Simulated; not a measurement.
# Ni4Ti4, PBE: a self-consistent calculation at fixed positions

Program: an electronic-structure code (development build), plane waves with its own PAW datasets. The cell is strained, with displaced atoms. It was generated, and needn't be a real material.

## Input

Lengths are in Å, energies in eV and positions fractional. Keys for the starting density, mixing and convergence are left out.

```yaml
crystal:
  lattice:
    - [4.606649, -0.018594, 0.019261]
    - [-0.345464, 4.368415, 2.724045]
    - [-0.311591, -4.486672, 2.901876]
  atoms:
    - { symbol: Ni, position: [0.22302, 0.920711, 0.157707] }
    - { symbol: Ni, position: [0.161348, 0.426666, 0.637342] }
    - { symbol: Ni, position: [0.751056, 0.590976, 0.345118] }
    - { symbol: Ni, position: [0.866492, 0.170541, 0.873375] }
    - { symbol: Ti, position: [0.314565, 0.40225, 0.169062] }
    - { symbol: Ti, position: [0.260388, 0.901089, 0.619873] }
    - { symbol: Ti, position: [0.742494, 0.09202, 0.292363] }
    - { symbol: Ti, position: [0.670319, 0.596822, 0.863446] }
kpoints:
  mp_grid: { grid: [4, 4, 4], shift: [0.5, 0.0, 0.5] }
magnetization:
  spin_polarized: false
scf:
  occupations: { method: fermi_dirac }
  lower_state_search: "off"
hamiltonian:
  pseudopotentials: { kind: paw }
  xc: pbe
basis:
  ecutwfc: 420
```

## Result

- Free energy: -33359.2506 eV per cell, -4169.9063 eV per atom (its zero depends on the PAW datasets)
- Energy extrapolated to zero smearing: -33359.0921 eV per cell
- Valence electrons: 120
- k-points at the start of the run: 32
- Spin: not polarised

Electrons near each atom are the smooth valence density's integral over a sphere (radii in Å: Ni 1.38, Ti 1.40). The spheres may overlap, only waves up to 11 Å⁻¹ are summed, and the values aren't ionic charges.

| Atom | Electrons |
|---|---|
| Ni 1 | 17.79 |
| Ni 2 | 17.77 |
| Ni 3 | 17.93 |
| Ni 4 | 17.80 |
| Ti 5 | 11.27 |
| Ti 6 | 10.92 |
| Ti 7 | 11.09 |
| Ti 8 | 10.98 |

Long-wave Fourier components of the smooth valence density, as its integral over the cell times exp(-iG·r), in electrons:

| h k l | d, Å | Re | Im |
|---|---|---|---|
| 0 0 1 | 4.839 | 2.02 | -6.90 |
| 0 1 0 | 4.660 | -5.94 | -4.57 |
| 1 0 0 | 4.577 | 12.4 | -1.82 |
| 0 1 -1 | 4.425 | 2.01 | -0.11 |
| 1 0 -1 | 3.485 | -3.66 | -6.16 |
| 1 -1 0 | 3.441 | 1.16 | 3.10 |
| 1 -1 1 | 3.201 | -21.6 | -4.33 |
| 1 0 1 | 3.186 | 2.58 | 14.3 |
| 1 1 -1 | 3.162 | 20.2 | -4.35 |
| 1 1 0 | 3.114 | 8.13 | -18.5 |
| 0 1 1 | 2.812 | 23.7 | -12.2 |
| 0 1 -2 | 2.658 | -3.18 | 7.03 |
| 0 2 -1 | 2.569 | -7.89 | 4.84 |
| 1 -1 -1 | 2.526 | 25.0 | 7.15 |

This state isn't known to be the ground state.
